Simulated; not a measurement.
# Sr4H8, r2SCAN: a self-consistent calculation at fixed positions

Program: an electronic-structure code (development build), plane waves with its own PAW datasets. The cell matches entry 9009206 of the Crystallography Open Database, at 0.971 times its volume per atom.

## Input

Lengths are in Å, energies in eV and positions fractional. Keys for the starting density, mixing and convergence are left out.

```yaml
crystal:
  lattice:
    - [7.27014499, 0.0, 0.0]
    - [0.0, 6.30085833, 0.0]
    - [0.0, 0.0, 3.83655343]
  atoms:
    - { symbol: Sr, position: [0.01, 0.24, 0.25] }
    - { symbol: Sr, position: [0.99, 0.76, 0.75] }
    - { symbol: Sr, position: [0.51, 0.26, 0.75] }
    - { symbol: Sr, position: [0.49, 0.74, 0.25] }
    - { symbol: H, position: [0.43, 0.24, 0.25] }
    - { symbol: H, position: [0.57, 0.76, 0.75] }
    - { symbol: H, position: [0.93, 0.26, 0.75] }
    - { symbol: H, position: [0.07, 0.74, 0.25] }
    - { symbol: H, position: [0.742, 0.004, 0.25] }
    - { symbol: H, position: [0.258, 0.996, 0.75] }
    - { symbol: H, position: [0.242, 0.496, 0.75] }
    - { symbol: H, position: [0.758, 0.504, 0.25] }
kpoints:
  mp_grid: { grid: [3, 3, 5], shift: [0.0, 0.0, 0.5] }
magnetization:
  spin_polarized: false
scf:
  occupations: { method: fermi_dirac, width: 0.0136 }
  lower_state_search: "off"
hamiltonian:
  pseudopotentials: { kind: paw }
  xc: r2scan
basis:
  ecutwfc: 500
```

## Result

- Free energy: -14351.5771 eV per cell, -1195.9648 eV per atom (its zero depends on the PAW datasets)
- Energy extrapolated to zero smearing: -14351.5771 eV per cell
- Valence electrons: 48
- k-points at the start of the run: 12
- Spin: not polarised

Electrons near each atom are the smooth valence density's integral over a sphere (radii in Å: Sr 1.40, H 0.66). The spheres may overlap, only waves up to 11 Å⁻¹ are summed, and the values aren't ionic charges.

| Atom | Electrons |
|---|---|
| Sr 1 | 8.14 |
| Sr 2 | 8.14 |
| Sr 3 | 8.14 |
| Sr 4 | 8.14 |
| H 5 | 0.74 |
| H 6 | 0.74 |
| H 7 | 0.74 |
| H 8 | 0.74 |
| H 9 | 0.63 |
| H 10 | 0.63 |
| H 11 | 0.63 |
| H 12 | 0.63 |

Long-wave Fourier components of the smooth valence density, as its integral over the cell times exp(-iG·r), in electrons:

| h k l | d, Å | Re | Im |
|---|---|---|---|
| 1 1 0 | 4.761 | 1.29 | 0.00 |
| 1 -1 0 | 4.761 | 1.29 | 0.00 |
| 2 0 0 | 3.635 | 21.0 | 0.00 |
| 1 0 1 | 3.393 | 0.58 | 0.00 |
| 1 0 -1 | 3.393 | -0.58 | 0.00 |
| 0 2 0 | 3.150 | -19.9 | 0.00 |
| 2 1 0 | 3.149 | 0.27 | 0.00 |
| 2 -1 0 | 3.149 | -0.27 | 0.00 |
| 1 1 1 | 2.987 | -15.2 | 0.00 |
| 1 1 -1 | 2.987 | 15.2 | 0.00 |
| 1 -1 1 | 2.987 | 15.2 | 0.00 |
| 1 -1 -1 | 2.987 | -15.2 | 0.00 |
| 1 2 0 | 2.891 | -0.17 | 0.00 |
| 1 -2 0 | 2.891 | 0.17 | 0.00 |

This state isn't known to be the ground state.
